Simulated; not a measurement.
# Ir5PMn, a composed functional: a self-consistent calculation at fixed positions

Program: an electronic-structure code (development build), plane waves with its own PAW datasets. The cell is a known structure type with other elements put in, then strained and with its atoms displaced. It was generated, and needn't be a real material.

## Input

Lengths are in Å, energies in eV and positions fractional. Keys for the starting density, mixing and convergence are left out.

```yaml
crystal:
  lattice:
    - [3.707208, 0.020948, 0.167625]
    - [0.020948, 3.730856, -0.093661]
    - [0.302426, -0.168982, 6.813121]
  atoms:
    - { symbol: Ir, position: [0.980539, 0.45784, 0.257869] }
    - { symbol: Ir, position: [0.521122, 0.032221, 0.246356] }
    - { symbol: Ir, position: [0.040492, 0.467698, 0.72905] }
    - { symbol: Ir, position: [0.486172, 0.989736, 0.743461] }
    - { symbol: Ir, position: [0.031868, 0.023799, 0.007964] }
    - { symbol: P, position: [0.962375, 0.026706, 0.498728] }
    - { symbol: Mn, position: [0.485472, 0.511056, 0.992051] }
kpoints:
  mp_grid: { grid: [3, 3, 2], shift: [0, 0, 0] }
magnetization:
  spin_polarized: false
scf:
  occupations: { method: gaussian, width: 0.0307 }
hamiltonian:
  pseudopotentials: { kind: paw }
  xc:
    exchange: pbe
    correlation: pbe
    exx: { coeff: 0.301, omega: 0.291 }
basis:
  ecutwfc: 420
```

## Result

The hybrid ran on the mesh above. Its free energy and density were then corrected to a 5×5×3 mesh, by adding the change that a PBE run showed between the two meshes.

- Free energy: -64335.9167 eV per cell, -9190.8452 eV per atom (its zero depends on the PAW datasets)
- Valence electrons: 105
- k-points at the start of the run: 10
- Spin: not polarised

Electrons near each atom are the smooth valence density's integral over a sphere (radii in Å: Ir 1.40, P 1.39, Mn 1.40). The spheres may overlap, only waves up to 11 Å⁻¹ are summed, and the values aren't ionic charges.

| Atom | Electrons |
|---|---|
| Ir 1 | 16.73 |
| Ir 2 | 16.69 |
| Ir 3 | 16.50 |
| Ir 4 | 16.63 |
| Ir 5 | 16.94 |
| P 6 | 5.40 |
| Mn 7 | 15.39 |

Long-wave Fourier components of the smooth valence density, as its integral over the cell times exp(-iG·r), in electrons:

| h k l | d, Å | Re | Im |
|---|---|---|---|
| 0 0 1 | 6.786 | 21.9 | -0.21 |
| 0 1 0 | 3.727 | 2.84 | -8.56 |
| 1 0 0 | 3.696 | 1.91 | -3.83 |
| 0 0 2 | 3.393 | -19.6 | -3.19 |
| 1 0 1 | 3.376 | 2.37 | -4.86 |
| 0 1 -1 | 3.339 | 3.13 | 0.86 |
| 0 1 1 | 3.199 | -4.16 | -1.09 |
| 1 0 -1 | 3.130 | -9.98 | -1.70 |
| 1 1 0 | 2.644 | -14.5 | -4.02 |
| 1 0 2 | 2.619 | -0.12 | -3.68 |
| 1 -1 0 | 2.605 | -14.1 | 5.87 |
| 0 1 -2 | 2.575 | -0.03 | 5.73 |
| 1 -1 1 | 2.517 | 14.8 | 0.89 |
| 1 1 1 | 2.487 | 17.3 | -3.21 |

This state isn't known to be the ground state.
